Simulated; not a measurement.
# Cl8Sr6Co, a composed functional: a self-consistent calculation at fixed positions

Program: an electronic-structure code (development build), plane waves with its own PAW datasets. The cell is a known structure type with other elements put in, then strained and with its atoms displaced. It was generated, and needn't be a real material.

## Input

Lengths are in Å, energies in eV and positions fractional. Keys for the starting density, mixing and convergence are left out.

```yaml
crystal:
  lattice:
    - [-0.054566, 5.897035, 5.951193]
    - [5.629215, 0.031498, 5.865129]
    - [5.59442, 5.776176, 0.066293]
  atoms:
    - { symbol: Cl, position: [0.766241, 0.240564, 0.238112] }
    - { symbol: Cl, position: [0.241563, 0.752384, 0.243588] }
    - { symbol: Cl, position: [0.246175, 0.756112, 0.755] }
    - { symbol: Cl, position: [0.762829, 0.229879, 0.768145] }
    - { symbol: Cl, position: [0.250556, 0.23811, 0.751704] }
    - { symbol: Cl, position: [0.762695, 0.753017, 0.241735] }
    - { symbol: Cl, position: [0.248437, 0.247271, 0.24276] }
    - { symbol: Cl, position: [0.751063, 0.749784, 0.748998] }
    - { symbol: Sr, position: [0.505398, 0.989944, 0.005723] }
    - { symbol: Sr, position: [0.492616, 0.015834, 0.498022] }
    - { symbol: Sr, position: [0.99058, 0.500328, 0.50886] }
    - { symbol: Sr, position: [0.997172, 0.50056, 0.99968] }
    - { symbol: Sr, position: [0.501956, 0.496827, 0.9943] }
    - { symbol: Sr, position: [0.995936, 0.006975, 0.503164] }
    - { symbol: Co, position: [0.998355, 0.997129, 9.8e-05] }
kpoints:
  mp_grid: { grid: [3, 3, 3], shift: [0.0, 0.0, 0.0] }
magnetization:
  spin_polarized: false
scf:
  occupations: { method: gaussian, width: 0.0111 }
  lower_state_search: "off"
hamiltonian:
  pseudopotentials: { kind: paw }
  xc: { exchange: { b88: 0.14, pbe: 0.86 }, correlation: pbe }
basis:
  ecutwfc: 420
```

## Result

- Free energy: -35064.5247 eV per cell, -2337.6350 eV per atom (its zero depends on the PAW datasets)
- Energy extrapolated to zero smearing: -35064.5240 eV per cell
- Valence electrons: 133
- k-points at the start of the run: 14
- Spin: not polarised

Electrons near each atom are the smooth valence density's integral over a sphere (radii in Å: Cl 1.28, Sr 1.40, Co 1.39). The spheres may overlap, only waves up to 11 Å⁻¹ are summed, and the values aren't ionic charges.

| Atom | Electrons |
|---|---|
| Cl 1 | 6.26 |
| Cl 2 | 6.26 |
| Cl 3 | 6.25 |
| Cl 4 | 6.29 |
| Cl 5 | 6.28 |
| Cl 6 | 6.27 |
| Cl 7 | 6.33 |
| Cl 8 | 6.33 |
| Sr 9 | 8.15 |
| Sr 10 | 8.14 |
| Sr 11 | 8.14 |
| Sr 12 | 8.14 |
| Sr 13 | 8.14 |
| Sr 14 | 8.14 |
| Co 15 | 16.08 |

Long-wave Fourier components of the smooth valence density, as its integral over the cell times exp(-iG·r), in electrons:

| h k l | d, Å | Re | Im |
|---|---|---|---|
| 1 0 0 | 6.768 | 18.1 | 0.95 |
| 1 1 1 | 6.682 | 17.5 | 0.70 |
| 0 1 0 | 6.639 | 17.9 | -0.42 |
| 0 0 1 | 6.585 | 18.1 | 0.52 |
| 1 1 0 | 5.873 | 0.25 | 0.17 |
| 1 0 1 | 5.819 | 0.42 | 0.88 |
| 0 1 1 | 5.639 | 0.56 | 0.80 |
| 2 1 1 | 4.189 | 1.75 | 0.65 |
| 1 -1 0 | 4.081 | 2.14 | -0.31 |
| 0 1 -1 | 4.081 | 2.05 | 0.98 |
| 1 0 -1 | 4.074 | 2.05 | 0.94 |
| 1 2 1 | 4.061 | 1.91 | 0.29 |
| 1 1 2 | 4.018 | 2.10 | 2.22 |
| 2 1 0 | 3.559 | 13.6 | -0.31 |

This state isn't known to be the ground state.
